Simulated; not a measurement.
# Au4P6, a composed functional: a self-consistent calculation at fixed positions

Program: an electronic-structure code (development build), plane waves with its own PAW datasets. The cell is a slab in vacuum. It was generated, and needn't be a real material.

## Input

Lengths are in Å, energies in eV and positions fractional. Keys for the starting density, mixing and convergence are left out.

```yaml
crystal:
  lattice:
    - [4.542549, 0.0, 0.0]
    - [2.001575, 5.360382, 0.0]
    - [0.0, 0.0, 14.513872]
  atoms:
    - { symbol: Au, position: [0.956739, 0.33506, 0.214636] }
    - { symbol: Au, position: [0.955116, 0.311834, 0.427271] }
    - { symbol: Au, position: [0.463648, 0.590839, 0.074962] }
    - { symbol: Au, position: [0.494816, 0.04196, 0.056761] }
    - { symbol: P, position: [0.484963, 0.949772, 0.315938] }
    - { symbol: P, position: [0.438112, 0.632225, 0.330728] }
    - { symbol: P, position: [0.784328, 0.013942, 0.402482] }
    - { symbol: P, position: [0.146186, 0.586523, 0.428889] }
    - { symbol: P, position: [0.176215, 0.632998, 0.188714] }
    - { symbol: P, position: [0.82633, 0.965457, 0.17294] }
kpoints:
  mp_grid: { grid: [4, 4, 1], shift: [0.0, 0.5, 0.0] }
magnetization:
  spin_polarized: false
scf:
  occupations: { method: fermi_dirac, width: 0.0283 }
  lower_state_search: "off"
hamiltonian:
  pseudopotentials: { kind: paw }
  xc: { exchange: r2scan, correlation: pbe }
basis:
  ecutwfc: 500
```

## Result

- Free energy: -57194.4296 eV per cell, -5719.4430 eV per atom (its zero depends on the PAW datasets)
- Energy extrapolated to zero smearing: -57194.4267 eV per cell
- Valence electrons: 106
- k-points at the start of the run: 8
- Spin: not polarised

Electrons near each atom are the smooth valence density's integral over a sphere (radii in Å: Au 1.40, P 1.39). The spheres may overlap, only waves up to 11 Å⁻¹ are summed, and the values aren't ionic charges.

| Atom | Electrons |
|---|---|
| Au 1 | 17.96 |
| Au 2 | 18.37 |
| Au 3 | 18.07 |
| Au 4 | 17.92 |
| P 5 | 5.26 |
| P 6 | 5.30 |
| P 7 | 5.20 |
| P 8 | 5.38 |
| P 9 | 5.67 |
| P 10 | 5.09 |

Long-wave Fourier components of the smooth valence density, as the integral over the cell of the density times exp(-iG·r), in electrons:

| h k l | d, Å | Re | Im |
|---|---|---|---|
| 0 0 1 | 14.514 | 12.9 | -63.2 |
| 0 0 2 | 7.257 | 11.9 | -11.8 |
| 0 1 0 | 5.360 | -9.68 | -15.5 |
| 0 1 1 | 5.028 | -4.11 | 20.8 |
| 0 1 -1 | 5.028 | 16.9 | 3.44 |
| 0 0 3 | 4.838 | -2.69 | -35.6 |
| 0 1 2 | 4.312 | 13.1 | 1.89 |
| 0 1 -2 | 4.312 | -2.62 | 2.42 |
| 1 0 0 | 4.256 | -1.27 | 3.33 |
| 1 1 0 | 4.105 | -3.54 | -21.2 |
| 1 0 1 | 4.084 | -30.7 | -12.3 |
| 1 0 -1 | 4.084 | -37.1 | 1.42 |
| 1 1 1 | 3.950 | -15.7 | 8.49 |
| 1 1 -1 | 3.950 | 15.0 | 5.75 |

This state isn't known to be the ground state.
